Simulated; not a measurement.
# Cr2Se4F8, PBE: a self-consistent calculation at fixed positions

Program: an electronic-structure code (development build), plane waves with its own PAW datasets. The cell is a known structure type with other elements put in, then strained and with its atoms displaced. It was generated, and needn't be a real material.

## Input

Lengths are in Å, energies in eV and positions fractional. Keys for the starting density, mixing and convergence are left out.

```yaml
crystal:
  lattice:
    - [3.446071, 0.005406, 0.010809]
    - [0.015418, 9.881144, -0.033546]
    - [-0.271654, -0.020332, 5.777572]
  atoms:
    - { symbol: Cr, position: [0.037183, 0.994824, 0.026653] }
    - { symbol: Cr, position: [0.999178, 0.497352, 0.50568] }
    - { symbol: Se, position: [0.510449, 0.189001, 0.44582] }
    - { symbol: Se, position: [0.515129, 0.700755, 0.073499] }
    - { symbol: Se, position: [0.479142, 0.813174, 0.575941] }
    - { symbol: Se, position: [0.51726, 0.311458, 0.944869] }
    - { symbol: F, position: [0.589596, 0.45871, 0.266286] }
    - { symbol: F, position: [0.440048, 0.944591, 0.231262] }
    - { symbol: F, position: [0.442958, 0.543205, 0.735641] }
    - { symbol: F, position: [0.58375, 0.055789, 0.757964] }
    - { symbol: F, position: [0.988476, 0.192535, 0.109591] }
    - { symbol: F, position: [0.024022, 0.685463, 0.357016] }
    - { symbol: F, position: [0.058892, 0.810641, 0.875102] }
    - { symbol: F, position: [0.997572, 0.313258, 0.637638] }
kpoints:
  mp_grid: { grid: [5, 2, 3], shift: [0.5, 0.0, 0.0] }
magnetization:
  spin_polarized: false
scf:
  occupations: { method: fermi_dirac }
  lower_state_search: "off"
hamiltonian:
  pseudopotentials: { kind: paw }
  xc: pbe
basis:
  ecutwfc: 420
```

## Result

- Free energy: -35082.3528 eV per cell, -2505.8823 eV per atom (its zero depends on the PAW datasets)
- Energy extrapolated to zero smearing: -35081.9495 eV per cell
- Valence electrons: 148
- k-points at the start of the run: 16
- Spin: not polarised

Electrons near each atom are the smooth valence density's integral over a sphere (radii in Å: Cr 1.40, Se 1.40, F 0.96). The spheres may overlap, only waves up to 11 Å⁻¹ are summed, and the values aren't ionic charges.

| Atom | Electrons |
|---|---|
| Cr 1 | 13.34 |
| Cr 2 | 13.26 |
| Se 3 | 14.58 |
| Se 4 | 14.60 |
| Se 5 | 14.58 |
| Se 6 | 14.57 |
| F 7 | 6.66 |
| F 8 | 6.69 |
| F 9 | 6.65 |
| F 10 | 6.62 |
| F 11 | 6.66 |
| F 12 | 6.65 |
| F 13 | 6.67 |
| F 14 | 6.66 |

Long-wave Fourier components of the smooth valence density, as its integral over the cell times exp(-iG·r), in electrons:

| h k l | d, Å | Re | Im |
|---|---|---|---|
| 0 1 0 | 9.881 | 0.48 | 0.52 |
| 0 0 1 | 5.778 | 1.03 | -0.93 |
| 0 1 -1 | 5.003 | 11.7 | 2.13 |
| 0 1 1 | 4.973 | 16.1 | -0.20 |
| 0 2 0 | 4.941 | -14.0 | 2.91 |
| 0 2 -1 | 3.768 | 8.30 | 3.35 |
| 0 2 1 | 3.742 | -13.8 | 1.15 |
| 1 0 0 | 3.443 | -24.8 | -1.23 |
| 0 3 0 | 3.294 | -3.29 | -0.81 |
| 1 1 0 | 3.254 | 6.88 | -4.85 |
| 1 -1 0 | 3.248 | -9.60 | -3.16 |
| 1 0 -1 | 3.016 | -1.01 | 1.06 |
| 1 0 1 | 2.902 | 2.04 | -1.84 |
| 1 1 -1 | 2.890 | 42.4 | -3.68 |

This state isn't known to be the ground state.
